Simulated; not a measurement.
# Te2Sm2P2Au2Ca2, r2SCAN: a self-consistent calculation at fixed positions

Program: an electronic-structure code (development build), plane waves with its own PAW datasets. The cell is a stack of two films. It was generated, and needn't be a real material.

## Input

Lengths are in Å, energies in eV and positions fractional. Keys for the starting density, mixing and convergence are left out.

```yaml
crystal:
  lattice:
    - [4.494724, 0.007162, 0.022316]
    - [-2.253563, -3.889484, -0.017803]
    - [0.082243, 0.028277, 16.526701]
  atoms:
    - { symbol: Te, position: [0.600124, 0.709105, 0.060184] }
    - { symbol: Te, position: [0.007321, 0.403428, 0.316406] }
    - { symbol: Sm, position: [0.34056, 0.074879, 0.192292] }
    - { symbol: Sm, position: [0.650306, 0.71239, 0.448229] }
    - { symbol: P, position: [0.262554, 0.397086, 0.914114] }
    - { symbol: P, position: [0.894047, 0.729326, 0.692467] }
    - { symbol: Au, position: [0.238532, 0.436431, 0.691322] }
    - { symbol: Au, position: [0.920433, 0.75768, 0.912359] }
    - { symbol: Ca, position: [0.587855, 0.082139, 0.593566] }
    - { symbol: Ca, position: [0.58644, 0.088065, 0.814103] }
kpoints:
  mp_grid: { grid: [5, 5, 1], shift: [0.5, 0.5, 0.0] }
magnetization:
  spin_polarized: false
scf:
  occupations: { method: fermi_dirac, width: 0.0107 }
  lower_state_search: standard
hamiltonian:
  pseudopotentials: { kind: paw }
  xc: r2scan
basis:
  ecutwfc: 500
```

## Result

- Free energy: -61991.8027 eV per cell, -6199.1803 eV per atom (its zero depends on the PAW datasets)
- Energy extrapolated to zero smearing: -61991.8001 eV per cell
- Valence electrons: 132
- k-points at the start of the run: 13
- Spin: not polarised

Electrons near each atom are the smooth valence density's integral over a sphere (radii in Å: Te 1.40, Sm 1.40, P 1.39, Au 1.40, Ca 1.40). The spheres may overlap, only waves up to 11 Å⁻¹ are summed, and the values aren't ionic charges.

| Atom | Electrons |
|---|---|
| Te 1 | 14.11 |
| Te 2 | 14.20 |
| Sm 3 | 13.60 |
| Sm 4 | 13.65 |
| P 5 | 4.41 |
| P 6 | 4.49 |
| Au 7 | 17.93 |
| Au 8 | 17.94 |
| Ca 9 | 8.48 |
| Ca 10 | 8.42 |

Long-wave Fourier components of the smooth valence density, as its integral over the cell times exp(-iG·r), in electrons:

| h k l | d, Å | Re | Im |
|---|---|---|---|
| 0 0 1 | 16.526 | 6.36 | 8.90 |
| 0 0 2 | 8.263 | -7.51 | 3.02 |
| 0 0 3 | 5.509 | 10.3 | 3.28 |
| 0 0 4 | 4.131 | -10.0 | 17.5 |
| 1 -1 0 | 3.896 | 10.2 | 8.76 |
| 0 1 0 | 3.886 | -8.63 | 12.8 |
| 1 0 0 | 3.885 | -5.81 | 4.39 |
| 1 -1 1 | 3.801 | 5.98 | -13.0 |
| 1 0 1 | 3.788 | 2.94 | 2.76 |
| 0 1 -1 | 3.786 | 9.68 | 17.3 |
| 1 -1 -1 | 3.783 | 15.1 | -19.6 |
| 0 1 1 | 3.780 | 5.69 | 11.1 |
| 1 0 -1 | 3.776 | 1.77 | 0.33 |
| 1 -1 2 | 3.538 | 28.3 | -1.60 |

This state isn't known to be the ground state.
